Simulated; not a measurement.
# Hg6B2O7, r2SCAN: a self-consistent calculation at fixed positions

Program: an electronic-structure code (development build), plane waves with its own PAW datasets. The cell is a known structure type with other elements put in, at an estimated volume. It was generated, and needn't be a real material.

## Input

Lengths are in Å, energies in eV and positions fractional. Keys for the starting density, mixing and convergence are left out.

```yaml
crystal:
  lattice:
    - [5.790292, 3.782038, 0.0]
    - [5.790292, -3.782038, 0.0]
    - [2.185159, 0.0, -5.482695]
  atoms:
    - { symbol: Hg, position: [0.114, 0.114, 0.951] }
    - { symbol: Hg, position: [0.886, 0.886, 0.049] }
    - { symbol: Hg, position: [0.3578, 0.8732, 0.4211] }
    - { symbol: Hg, position: [0.1268, 0.6422, 0.5789] }
    - { symbol: Hg, position: [0.6422, 0.1268, 0.5789] }
    - { symbol: Hg, position: [0.8732, 0.3578, 0.4211] }
    - { symbol: B, position: [0.6491, 0.6491, 0.895] }
    - { symbol: B, position: [0.3509, 0.3509, 0.105] }
    - { symbol: O, position: [0.303, 0.303, 0.887] }
    - { symbol: O, position: [0.697, 0.697, 0.113] }
    - { symbol: O, position: [0.479, 0.143, 0.272] }
    - { symbol: O, position: [0.857, 0.521, 0.728] }
    - { symbol: O, position: [0.521, 0.857, 0.728] }
    - { symbol: O, position: [0.143, 0.479, 0.272] }
    - { symbol: O, position: [0.5, 0.5, 0.0] }
kpoints:
  mp_grid: { grid: [3, 3, 4], shift: [0.5, 0.5, 0.5] }
magnetization:
  spin_polarized: false
scf:
  occupations: { method: gaussian, width: 0.2054 }
  lower_state_search: "off"
hamiltonian:
  pseudopotentials: { kind: paw }
  xc: r2scan
basis:
  ecutwfc: 500
```

## Result

- Free energy: -87253.8713 eV per cell, -5816.9248 eV per atom (its zero depends on the PAW datasets)
- Energy extrapolated to zero smearing: -87253.7730 eV per cell
- Valence electrons: 168
- k-points at the start of the run: 12
- Spin: not polarised

Electrons near each atom are the smooth valence density's integral over a sphere (radii in Å: Hg 1.40, B 1.15, O 0.95). The spheres may overlap, only waves up to 11 Å⁻¹ are summed, and the values aren't ionic charges.

| Atom | Electrons |
|---|---|
| Hg 1 | 18.64 |
| Hg 2 | 18.64 |
| Hg 3 | 18.60 |
| Hg 4 | 18.60 |
| Hg 5 | 18.60 |
| Hg 6 | 18.60 |
| B 7 | 3.78 |
| B 8 | 3.78 |
| O 9 | 5.69 |
| O 10 | 5.69 |
| O 11 | 5.67 |
| O 12 | 5.67 |
| O 13 | 5.67 |
| O 14 | 5.67 |
| O 15 | 5.70 |

Long-wave Fourier components of the smooth valence density, as its integral over the cell times exp(-iG·r), in electrons:

| h k l | d, Å | Re | Im |
|---|---|---|---|
| 0 1 0 | 6.188 | 12.8 | 0.00 |
| 1 0 0 | 6.188 | 12.8 | 0.00 |
| 0 0 1 | 5.483 | -13.1 | 0.00 |
| 1 1 0 | 5.379 | -7.22 | 0.00 |
| 1 1 1 | 4.838 | -10.7 | 0.00 |
| 0 1 1 | 4.621 | 12.2 | 0.00 |
| 1 0 1 | 4.621 | 12.2 | 0.00 |
| 1 -1 0 | 3.782 | -21.3 | 0.00 |
| 0 1 -1 | 3.728 | 10.2 | 0.00 |
| 1 0 -1 | 3.728 | 10.2 | 0.00 |
| 1 2 1 | 3.318 | -4.78 | 0.00 |
| 2 1 1 | 3.318 | -4.78 | 0.00 |
| 1 1 -1 | 3.280 | 4.70 | 0.00 |
| 1 2 0 | 3.240 | -1.72 | 0.00 |

This state isn't known to be the ground state.
